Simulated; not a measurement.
# K8Hg4O8, a composed functional: a self-consistent calculation at fixed positions

Program: an electronic-structure code (development build), plane waves with its own PAW datasets. The cell is strained, with displaced atoms. It was generated, and needn't be a real material.

## Input

Lengths are in Å, energies in eV and positions fractional. Keys for the starting density, mixing and convergence are left out.

```yaml
crystal:
  lattice:
    - [3.983991, 7.981266, 0.009579]
    - [8.026433, -0.029226, 0.009521]
    - [1.990891, 1.987407, -7.090974]
  atoms:
    - { symbol: K, position: [0.152985, 0.106492, 0.335386] }
    - { symbol: K, position: [0.177585, 0.572363, 0.334976] }
    - { symbol: K, position: [0.661411, 0.31827, 0.340425] }
    - { symbol: K, position: [0.669643, 0.853467, 0.336008] }
    - { symbol: K, position: [0.350156, 0.176584, 0.655078] }
    - { symbol: K, position: [0.341711, 0.655888, 0.677082] }
    - { symbol: K, position: [0.840292, 0.415596, 0.675655] }
    - { symbol: K, position: [0.817051, 0.897995, 0.65549] }
    - { symbol: Hg, position: [0.038593, 0.970416, 0.006873] }
    - { symbol: Hg, position: [0.013759, 0.503095, 0.013295] }
    - { symbol: Hg, position: [0.523664, 0.264658, 0.970679] }
    - { symbol: Hg, position: [0.507827, 0.730351, 0.016679] }
    - { symbol: O, position: [0.061821, 0.041017, 0.714786] }
    - { symbol: O, position: [0.050276, 0.553625, 0.732086] }
    - { symbol: O, position: [0.583188, 0.268539, 0.7319] }
    - { symbol: O, position: [0.583979, 0.764589, 0.728936] }
    - { symbol: O, position: [0.440974, 0.214547, 0.282657] }
    - { symbol: O, position: [0.42239, 0.741637, 0.292045] }
    - { symbol: O, position: [0.930931, 0.47453, 0.267426] }
    - { symbol: O, position: [0.916392, 0.983651, 0.281475] }
kpoints:
  mp_grid: { grid: [3, 3, 3], shift: [0.5, 0.5, 0.0] }
magnetization:
  spin_polarized: false
scf:
  occupations: { method: gaussian, width: 0.1905 }
  lower_state_search: "off"
hamiltonian:
  pseudopotentials: { kind: paw }
  xc:
    exchange: { pbe: { weight: 1.0, kappa: 1.229, mu: 0.1755 } }
    correlation: lda
basis:
  ecutwfc: 420
```

## Result

- Free energy: -72344.4764 eV per cell, -3617.2238 eV per atom (its zero depends on the PAW datasets)
- Energy extrapolated to zero smearing: -72344.4764 eV per cell
- Valence electrons: 200
- k-points at the start of the run: 14
- Spin: not polarised

Electrons near each atom are the smooth valence density's integral over a sphere (radii in Å: K 1.40, Hg 1.40, O 0.95). The spheres may overlap, only waves up to 11 Å⁻¹ are summed, and the values aren't ionic charges.

| Atom | Electrons |
|---|---|
| K 1 | 7.86 |
| K 2 | 7.85 |
| K 3 | 7.87 |
| K 4 | 7.87 |
| K 5 | 7.86 |
| K 6 | 7.85 |
| K 7 | 7.87 |
| K 8 | 7.89 |
| Hg 9 | 18.72 |
| Hg 10 | 19.12 |
| Hg 11 | 19.26 |
| Hg 12 | 18.80 |
| O 13 | 5.52 |
| O 14 | 5.60 |
| O 15 | 5.87 |
| O 16 | 5.59 |
| O 17 | 5.54 |
| O 18 | 5.59 |
| O 19 | 5.73 |
| O 20 | 5.60 |

Long-wave Fourier components of the smooth valence density, as the integral over the cell of the density times exp(-iG·r), in electrons:

| h k l | d, Å | Re | Im |
|---|---|---|---|
| 1 0 0 | 7.699 | -1.19 | 0.89 |
| 0 1 0 | 7.139 | -3.91 | 1.89 |
| 0 0 1 | 7.095 | 31.9 | -0.50 |
| 1 1 0 | 6.696 | 3.10 | 3.66 |
| 1 0 1 | 6.103 | -1.57 | -6.54 |
| 1 1 1 | 6.044 | 2.94 | -0.51 |
| 0 1 1 | 5.377 | -3.79 | 2.02 |
| 0 1 -1 | 4.746 | -7.58 | 7.00 |
| 1 0 -1 | 4.631 | 3.56 | 0.81 |
| 1 -1 0 | 4.442 | -0.69 | -3.19 |
| 2 1 1 | 4.307 | 0.39 | 2.56 |
| 1 1 -1 | 4.190 | 8.71 | -2.73 |
| 2 1 0 | 4.127 | -8.94 | -5.32 |
| 1 -1 1 | 3.905 | 5.52 | -5.04 |

This state isn't known to be the ground state.
